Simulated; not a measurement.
# Se2Lu2S, PBE: a self-consistent calculation at fixed positions

Program: an electronic-structure code (development build), plane waves with its own PAW datasets. The cell is a crystal's, with a point defect. It was generated, and needn't be a real material.

## Input

Lengths are in Å, energies in eV and positions fractional. Keys for the starting density, mixing and convergence are left out.

```yaml
crystal:
  lattice:
    - [-3.02226, 5.993582, 2.913392]
    - [3.06539, -0.023102, 3.002726]
    - [3.056923, 3.02144, -0.014635]
  atoms:
    - { symbol: Se, position: [0.261487, 0.768544, 0.500376] }
    - { symbol: Se, position: [0.753913, 0.258675, 0.512788] }
    - { symbol: Lu, position: [0.997972, 0.963591, 0.006833] }
    - { symbol: Lu, position: [0.495479, 0.501327, 0.013528] }
    - { symbol: S, position: [0.19113, 0.191626, 0.310926] }
kpoints:
  mp_grid: { grid: [3, 5, 5], shift: [0.0, 0.5, 0.5] }
magnetization:
  spin_polarized: false
scf:
  occupations: { method: fermi_dirac }
  lower_state_search: "off"
hamiltonian:
  pseudopotentials: { kind: paw }
  xc: pbe
basis:
  ecutwfc: 420
```

## Result

- Free energy: -41304.5586 eV per cell, -8260.9117 eV per atom (its zero depends on the PAW datasets)
- Energy extrapolated to zero smearing: -41304.5147 eV per cell
- Valence electrons: 88
- k-points at the start of the run: 38
- Spin: not polarised

Electrons near each atom are the smooth valence density's integral over a sphere (radii in Å: Se 1.40, Lu 1.40, S 1.32). The spheres may overlap, only waves up to 11 Å⁻¹ are summed, and the values aren't ionic charges.

| Atom | Electrons |
|---|---|
| Se 1 | 16.05 |
| Se 2 | 15.08 |
| Lu 3 | 22.93 |
| Lu 4 | 23.08 |
| S 5 | 6.84 |

Long-wave Fourier components of the smooth valence density, as its integral over the cell times exp(-iG·r), in electrons:

| h k l | d, Å | Re | Im |
|---|---|---|---|
| 1 0 0 | 6.889 | 1.15 | -5.12 |
| 0 1 1 | 3.676 | -3.54 | 5.45 |
| 1 0 1 | 3.657 | -3.84 | 0.47 |
| 0 1 0 | 3.640 | 1.45 | 1.03 |
| 1 -1 0 | 3.514 | 16.3 | -4.11 |
| 0 0 1 | 3.501 | 12.1 | -4.44 |
| 1 1 1 | 3.477 | 12.2 | 9.69 |
| 2 0 0 | 3.444 | 11.0 | 1.66 |
| 1 -1 -1 | 3.050 | 55.2 | 3.41 |
| 2 0 1 | 3.014 | 55.1 | -1.22 |
| 1 1 0 | 2.987 | 53.2 | -0.26 |
| 2 -1 0 | 2.788 | 0.99 | -6.65 |
| 1 0 -1 | 2.767 | 3.01 | 0.52 |
| 2 1 1 | 2.736 | 2.07 | 5.21 |

This state isn't known to be the ground state.
